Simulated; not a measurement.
# DyO6ReBa2, r2SCAN: a self-consistent calculation at fixed positions

Program: an electronic-structure code (development build), plane waves with its own PAW datasets. The cell is strained, with displaced atoms. It was generated, and needn't be a real material.

## Input

Lengths are in Å, energies in eV and positions fractional. Keys for the starting density, mixing and convergence are left out.

```yaml
crystal:
  lattice:
    - [0.021399, 4.17887, 4.19398]
    - [4.223159, 0.017007, 4.198371]
    - [4.253379, 4.213481, -0.013212]
  atoms:
    - { symbol: Dy, position: [0.467246, 0.519322, 0.520457] }
    - { symbol: O, position: [0.75261, 0.275265, 0.253432] }
    - { symbol: O, position: [0.252659, 0.747637, 0.200732] }
    - { symbol: O, position: [0.253699, 0.738614, 0.783668] }
    - { symbol: O, position: [0.758618, 0.229594, 0.745654] }
    - { symbol: O, position: [0.236906, 0.258164, 0.732803] }
    - { symbol: O, position: [0.782149, 0.716582, 0.223093] }
    - { symbol: Re, position: [0.970675, 0.009662, 0.032902] }
    - { symbol: Ba, position: [0.280911, 0.232475, 0.257702] }
    - { symbol: Ba, position: [0.732424, 0.73013, 0.767412] }
kpoints:
  mp_grid: { grid: [4, 4, 4], shift: [0.0, 0.5, 0.0] }
magnetization:
  spin_polarized: false
scf:
  occupations: { method: fermi_dirac }
  lower_state_search: standard
hamiltonian:
  pseudopotentials: { kind: paw }
  xc: r2scan
basis:
  ecutwfc: 500
```

## Result

- Free energy: -36844.8402 eV per cell, -3684.4840 eV per atom (its zero depends on the PAW datasets)
- Energy extrapolated to zero smearing: -36844.6666 eV per cell
- Valence electrons: 91
- k-points at the start of the run: 32
- Spin: not polarised

Electrons near each atom are the smooth valence density's integral over a sphere (radii in Å: Dy 1.40, O 0.95, Re 1.40, Ba 1.40). The spheres may overlap, only waves up to 11 Å⁻¹ are summed, and the values aren't ionic charges.

| Atom | Electrons |
|---|---|
| Dy 1 | 18.37 |
| O 2 | 5.68 |
| O 3 | 5.74 |
| O 4 | 5.72 |
| O 5 | 5.67 |
| O 6 | 5.70 |
| O 7 | 5.68 |
| Re 8 | 13.69 |
| Ba 9 | 7.36 |
| Ba 10 | 7.37 |

Long-wave Fourier components of the smooth valence density, as its integral over the cell times exp(-iG·r), in electrons:

| h k l | d, Å | Re | Im |
|---|---|---|---|
| 0 0 1 | 4.887 | -1.62 | 0.00 |
| 1 1 1 | 4.866 | -2.46 | 0.06 |
| 0 1 0 | 4.840 | -6.88 | 1.22 |
| 1 0 0 | 4.833 | -4.83 | -1.24 |
| 0 1 1 | 4.227 | 24.0 | -0.54 |
| 1 1 0 | 4.203 | 25.2 | 1.29 |
| 1 0 1 | 4.187 | 25.6 | 0.27 |
| 1 1 2 | 2.993 | 18.6 | -2.96 |
| 1 0 -1 | 2.983 | 16.8 | 6.51 |
| 1 2 1 | 2.977 | 18.1 | -0.13 |
| 0 1 -1 | 2.973 | 18.0 | 4.62 |
| 2 1 1 | 2.960 | 17.7 | -1.64 |
| 1 -1 0 | 2.957 | 16.7 | 4.50 |
| 0 1 2 | 2.557 | -2.19 | 2.35 |

This state isn't known to be the ground state.
